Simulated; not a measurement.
# RuBe, a composed functional: a self-consistent calculation at fixed positions

Program: an electronic-structure code (development build), plane waves with its own PAW datasets. The cell is a known structure type with other elements put in, then strained and with its atoms displaced. It was generated, and needn't be a real material.

## Input

Lengths are in Å, energies in eV and positions fractional. Keys for the starting density, mixing and convergence are left out.

```yaml
crystal:
  lattice:
    - [2.774503, -0.00136, -0.002574]
    - [-0.00136, 2.776636, -0.000792]
    - [-0.002574, -0.000792, 2.770813]
  atoms:
    - { symbol: Ru, position: [0.034139, 0.034306, 0.000934] }
    - { symbol: Be, position: [0.570026, 0.592394, 0.486139] }
kpoints:
  mp_grid: { grid: [6, 6, 6], shift: [0.0, 0.5, 0.0] }
magnetization:
  spin_polarized: false
scf:
  occupations: { method: fermi_dirac }
  lower_state_search: "off"
hamiltonian:
  pseudopotentials: { kind: paw }
  xc: { exchange: r2scan, correlation: pbe }
basis:
  ecutwfc: 500
```

## Result

- Free energy: -5983.5011 eV per cell, -2991.7506 eV per atom (its zero depends on the PAW datasets)
- Energy extrapolated to zero smearing: -5983.4702 eV per cell
- Valence electrons: 18
- k-points at the start of the run: 108
- Spin: not polarised

Electrons near each atom are the smooth valence density's integral over a sphere (radii in Å: Ru 1.40, Be 1.31). The spheres may overlap, only waves up to 11 Å⁻¹ are summed, and the values aren't ionic charges.

| Atom | Electrons |
|---|---|
| Ru 1 | 15.44 |
| Be 2 | 2.62 |

Long-wave Fourier components of the smooth valence density, as its integral over the cell times exp(-iG·r), in electrons:

| h k l | d, Å | Re | Im |
|---|---|---|---|
| 0 1 0 | 2.777 | 8.36 | -1.60 |
| 1 0 0 | 2.775 | 8.30 | -1.67 |
| 0 0 1 | 2.771 | 8.44 | -0.11 |
| 1 -1 0 | 1.964 | 5.60 | 0.02 |
| 1 0 -1 | 1.962 | 5.46 | -1.18 |
| 0 1 -1 | 1.962 | 5.44 | -1.19 |
| 1 1 0 | 1.962 | 5.03 | -2.35 |
| 0 1 1 | 1.961 | 5.43 | -1.24 |
| 1 0 1 | 1.959 | 5.44 | -1.23 |
| 1 -1 -1 | 1.603 | 3.79 | 0.03 |
| 1 1 -1 | 1.602 | 3.41 | -1.60 |
| 1 -1 1 | 1.601 | 3.78 | 0.00 |
| 1 1 1 | 1.600 | 3.39 | -1.63 |
| 0 2 0 | 1.388 | 2.20 | -0.97 |

This state isn't known to be the ground state.
